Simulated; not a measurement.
# HgPd, r2SCAN: a self-consistent calculation at fixed positions

Program: an electronic-structure code (development build), plane waves with its own PAW datasets. The cell is a known structure type with other elements put in, then strained and with its atoms displaced. It was generated, and needn't be a real material.

## Input

Lengths are in Å, energies in eV and positions fractional. Keys for the starting density, mixing and convergence are left out.

```yaml
crystal:
  lattice:
    - [0.062494, 2.645989, 2.809502]
    - [2.664218, 0.03964, 2.832357]
    - [2.72386, 2.728486, -0.020003]
  atoms:
    - { symbol: Hg, position: [0.080839, 0.884992, 0.961851] }
    - { symbol: Pd, position: [0.532701, 0.436035, 0.517592] }
kpoints:
  mp_grid: { grid: [6, 6, 6], shift: [0.0, 0.0, 0.0] }
magnetization:
  spin_polarized: false
scf:
  occupations: { method: fermi_dirac }
  lower_state_search: "off"
hamiltonian:
  pseudopotentials: { kind: paw }
  xc: r2scan
basis:
  ecutwfc: 500
```

## Result

- Free energy: -20813.1734 eV per cell, -10406.5867 eV per atom (its zero depends on the PAW datasets)
- Energy extrapolated to zero smearing: -20813.1648 eV per cell
- Valence electrons: 38
- k-points at the start of the run: 112
- Spin: not polarised

Electrons near each atom are the smooth valence density's integral over a sphere (radii in Å: Hg 1.40, Pd 1.40). The spheres may overlap, only waves up to 11 Å⁻¹ are summed, and the values aren't ionic charges.

| Atom | Electrons |
|---|---|
| Hg 1 | 18.79 |
| Pd 2 | 17.38 |

Long-wave Fourier components of the smooth valence density, as its integral over the cell times exp(-iG·r), in electrons:

| h k l | d, Å | Re | Im |
|---|---|---|---|
| 0 0 1 | 3.202 | 0.59 | 4.50 |
| 1 1 1 | 3.172 | -0.41 | 4.71 |
| 0 1 0 | 3.104 | -1.41 | 3.82 |
| 1 0 0 | 3.070 | -0.52 | -3.79 |
| 1 1 0 | 2.831 | 22.5 | 4.70 |
| 1 0 1 | 2.665 | 20.8 | -6.24 |
| 0 1 1 | 2.661 | 16.5 | 12.2 |
| 0 1 -1 | 1.956 | 12.9 | 7.02 |
| 1 2 1 | 1.940 | 9.14 | 10.2 |
| 1 0 -1 | 1.937 | 12.5 | -5.69 |
| 1 1 2 | 1.928 | 12.7 | 4.51 |
| 2 1 1 | 1.925 | 14.3 | -1.23 |
| 1 -1 0 | 1.841 | 7.62 | -10.1 |
| 1 1 -1 | 1.702 | 0.43 | -1.87 |

This state isn't known to be the ground state.
